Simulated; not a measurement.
# BaAlGe3HSrK2, PBE: a self-consistent calculation at fixed positions

Program: an electronic-structure code (development build), plane waves with its own PAW datasets. The cell is a stack of two films. It was generated, and needn't be a real material.

## Input

Lengths are in Å, energies in eV and positions fractional. Keys for the starting density, mixing and convergence are left out.

```yaml
crystal:
  lattice:
    - [4.554167, 0.002216, -0.060782]
    - [2.273932, -6.632348, 0.023975]
    - [-0.110621, -0.069589, 8.478456]
  atoms:
    - { symbol: Ba, position: [0.009683, 0.79338, 0.241287] }
    - { symbol: Al, position: [0.681954, 0.319166, 0.267566] }
    - { symbol: Ge, position: [0.216472, 0.295233, 0.15031] }
    - { symbol: H, position: [0.507835, 0.770353, 0.04677] }
    - { symbol: Sr, position: [0.235082, 0.217612, 0.438764] }
    - { symbol: Ge, position: [0.822204, 0.955672, 0.669323] }
    - { symbol: Ge, position: [0.718139, 0.317569, 0.839121] }
    - { symbol: K, position: [0.060347, 0.617686, 0.920298] }
    - { symbol: K, position: [0.510932, 0.688951, 0.617545] }
kpoints:
  mp_grid: { grid: [4, 3, 2], shift: [0.5, 0.5, 0.0] }
magnetization:
  spin_polarized: false
scf:
  occupations: { method: fermi_dirac, width: 0.1361 }
  lower_state_search: "off"
hamiltonian:
  pseudopotentials: { kind: paw }
  xc: pbe
basis:
  ecutwfc: 420
```

## Result

- Free energy: -26003.5798 eV per cell, -2889.2866 eV per atom (its zero depends on the PAW datasets)
- Energy extrapolated to zero smearing: -26003.4600 eV per cell
- Valence electrons: 84
- k-points at the start of the run: 12
- Spin: not polarised

Electrons near each atom are the smooth valence density's integral over a sphere (radii in Å: Ba 1.40, Al 1.40, Ge 1.40, H 0.66, Sr 1.40, K 1.40). The spheres may overlap, only waves up to 11 Å⁻¹ are summed, and the values aren't ionic charges.

| Atom | Electrons |
|---|---|
| Ba 1 | 7.37 |
| Al 2 | 2.16 |
| Ge 3 | 13.06 |
| H 4 | 0.59 |
| Sr 5 | 8.30 |
| Ge 6 | 12.71 |
| Ge 7 | 12.52 |
| K 8 | 8.01 |
| K 9 | 7.98 |

Long-wave Fourier components of the smooth valence density, as its integral over the cell times exp(-iG·r), in electrons:

| h k l | d, Å | Re | Im |
|---|---|---|---|
| 0 0 1 | 8.475 | 2.54 | 6.99 |
| 0 1 0 | 6.633 | -2.07 | -9.87 |
| 0 1 1 | 5.265 | -21.7 | -3.84 |
| 0 1 -1 | 5.182 | -6.58 | -9.77 |
| 1 0 0 | 4.307 | 9.33 | 2.84 |
| 1 1 0 | 4.306 | -2.35 | 11.7 |
| 0 0 2 | 4.238 | -11.9 | -7.63 |
| 1 0 -1 | 3.888 | 33.4 | 2.87 |
| 1 1 -1 | 3.869 | 1.16 | -15.2 |
| 1 1 1 | 3.809 | -2.26 | 22.8 |
| 1 0 1 | 3.794 | -20.8 | -7.74 |
| 0 1 2 | 3.598 | 3.79 | -8.97 |
| 0 1 -2 | 3.545 | -13.5 | 12.6 |
| 0 2 0 | 3.316 | -19.5 | 9.94 |

This state isn't known to be the ground state.
